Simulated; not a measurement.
# F8Mo4, BLYP: a self-consistent calculation at fixed positions

Program: an electronic-structure code (development build), plane waves with its own PAW datasets. The cell is a known structure type with other elements put in, then strained and with its atoms displaced. It was generated, and needn't be a real material.

## Input

Lengths are in Å, energies in eV and positions fractional. Keys for the starting density, mixing and convergence are left out.

```yaml
crystal:
  lattice:
    - [4.826161, 0.039557, 0.108156]
    - [-2.378824, 4.129042, -0.026774]
    - [0.175546, 0.051173, 7.77075]
  atoms:
    - { symbol: F, position: [0.841872, 0.683154, 0.249345] }
    - { symbol: F, position: [0.168265, 0.835531, 0.753426] }
    - { symbol: F, position: [0.31232, 0.153192, 0.256297] }
    - { symbol: F, position: [0.138468, 0.343319, 0.754358] }
    - { symbol: F, position: [0.852372, 0.164001, 0.2421] }
    - { symbol: F, position: [0.656991, 0.815117, 0.752138] }
    - { symbol: F, position: [0.000619, 0.009449, 0.993755] }
    - { symbol: F, position: [0.989373, 0.010901, 0.51168] }
    - { symbol: Mo, position: [0.355946, 0.690654, 0.05546] }
    - { symbol: Mo, position: [0.667003, 0.323294, 0.574705] }
    - { symbol: Mo, position: [0.323866, 0.681047, 0.458965] }
    - { symbol: Mo, position: [0.655913, 0.349914, 0.953828] }
kpoints:
  mp_grid: { grid: [4, 4, 3], shift: [0.0, 0.5, 0.0] }
magnetization:
  spin_polarized: false
scf:
  occupations: { method: fermi_dirac }
  lower_state_search: "off"
hamiltonian:
  pseudopotentials: { kind: paw }
  xc: blyp
basis:
  ecutwfc: 420
```

## Result

- Free energy: -26344.3206 eV per cell, -2195.3600 eV per atom (its zero depends on the PAW datasets)
- Energy extrapolated to zero smearing: -26344.0977 eV per cell
- Valence electrons: 112
- k-points at the start of the run: 24
- Spin: not polarised

Electrons near each atom are the smooth valence density's integral over a sphere (radii in Å: F 0.96, Mo 1.40). The spheres may overlap, only waves up to 11 Å⁻¹ are summed, and the values aren't ionic charges.

| Atom | Electrons |
|---|---|
| F 1 | 6.57 |
| F 2 | 6.59 |
| F 3 | 6.57 |
| F 4 | 6.59 |
| F 5 | 6.57 |
| F 6 | 6.59 |
| F 7 | 6.59 |
| F 8 | 6.59 |
| Mo 9 | 12.00 |
| Mo 10 | 12.00 |
| Mo 11 | 11.97 |
| Mo 12 | 12.03 |

Long-wave Fourier components of the smooth valence density, as its integral over the cell times exp(-iG·r), in electrons:

| h k l | d, Å | Re | Im |
|---|---|---|---|
| 0 0 1 | 7.764 | 1.03 | 2.53 |
| 1 0 0 | 4.198 | -0.09 | 0.08 |
| 0 1 0 | 4.148 | 1.12 | 1.55 |
| 1 -1 0 | 4.140 | -1.07 | 0.96 |
| 0 0 2 | 3.882 | 4.45 | -3.65 |
| 1 0 1 | 3.765 | -3.03 | 0.27 |
| 1 -1 1 | 3.703 | 2.73 | -2.59 |
| 0 1 1 | 3.678 | -0.41 | -2.21 |
| 0 1 -1 | 3.640 | -1.36 | 2.70 |
| 1 0 -1 | 3.625 | -0.79 | 2.14 |
| 1 -1 -1 | 3.606 | 2.55 | 0.93 |
| 1 0 2 | 2.917 | -6.18 | 0.82 |
| 1 -1 2 | 2.879 | -5.58 | 2.74 |
| 0 1 2 | 2.853 | -6.13 | 0.68 |

This state isn't known to be the ground state.
